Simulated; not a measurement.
# Zn2C2O6, PBE: a self-consistent calculation at fixed positions

Program: an electronic-structure code (development build), plane waves with its own PAW datasets. The cell is strained, with displaced atoms. It was generated, and needn't be a real material.

## Input

Lengths are in Å, energies in eV and positions fractional. Keys for the starting density, mixing and convergence are left out.

```yaml
crystal:
  lattice:
    - [4.705218, 0.062732, -0.004945]
    - [-2.298281, 3.954474, 0.071866]
    - [-2.339822, 1.383499, 4.713248]
  atoms:
    - { symbol: Zn, position: [0.990093, 0.995334, 0.996784] }
    - { symbol: Zn, position: [0.504036, 0.497849, 0.490872] }
    - { symbol: C, position: [0.2474, 0.754193, 0.748711] }
    - { symbol: C, position: [0.753893, 0.253029, 0.249415] }
    - { symbol: O, position: [0.528759, 0.753651, 0.749557] }
    - { symbol: O, position: [0.242403, 0.017079, 0.750501] }
    - { symbol: O, position: [0.970186, 0.475097, 0.749411] }
    - { symbol: O, position: [0.461246, 0.254519, 0.240112] }
    - { symbol: O, position: [0.748705, 0.975904, 0.248757] }
    - { symbol: O, position: [0.043716, 0.541591, 0.247237] }
kpoints:
  mp_grid: { grid: [5, 5, 4], shift: [0.0, 0.0, 0.5] }
magnetization:
  spin_polarized: false
scf:
  occupations: { method: fermi_dirac }
  lower_state_search: "off"
hamiltonian:
  pseudopotentials: { kind: paw }
  xc: pbe
basis:
  ecutwfc: 420
```

## Result

- Free energy: -10542.8191 eV per cell, -1054.2819 eV per atom (its zero depends on the PAW datasets)
- Energy extrapolated to zero smearing: -10542.8191 eV per cell
- Valence electrons: 68
- k-points at the start of the run: 50
- Spin: not polarised

Electrons near each atom are the smooth valence density's integral over a sphere (radii in Å: Zn 1.40, C 1.06, O 0.95). The spheres may overlap, only waves up to 11 Å⁻¹ are summed, and the values aren't ionic charges.

| Atom | Electrons |
|---|---|
| Zn 1 | 11.74 |
| Zn 2 | 11.67 |
| C 3 | 6.06 |
| C 4 | 5.57 |
| O 5 | 5.95 |
| O 6 | 6.11 |
| O 7 | 6.00 |
| O 8 | 5.91 |
| O 9 | 6.05 |
| O 10 | 5.93 |

Long-wave Fourier components of the smooth valence density, as the integral over the cell of the density times exp(-iG·r), in electrons:

| h k l | d, Å | Re | Im |
|---|---|---|---|
| 0 0 1 | 4.685 | 0.45 | -0.32 |
| 1 0 0 | 3.952 | 0.23 | 0.08 |
| 1 -1 -1 | 3.871 | -0.37 | 1.24 |
| 0 1 0 | 3.796 | 0.11 | 0.89 |
| 0 1 1 | 3.520 | 6.93 | 1.05 |
| 1 0 -1 | 3.517 | 7.75 | -0.69 |
| 1 -1 0 | 3.448 | 7.20 | -0.10 |
| 1 0 1 | 2.689 | 23.7 | 1.10 |
| 1 -1 -2 | 2.668 | 24.7 | -1.33 |
| 0 1 -1 | 2.589 | 24.1 | -0.73 |
| 2 -1 -1 | 2.352 | 7.42 | -0.62 |
| 0 0 2 | 2.343 | -10.4 | 0.44 |
| 1 1 0 | 2.340 | 8.42 | 1.07 |
| 0 1 2 | 2.337 | -0.48 | -0.88 |

This state isn't known to be the ground state.
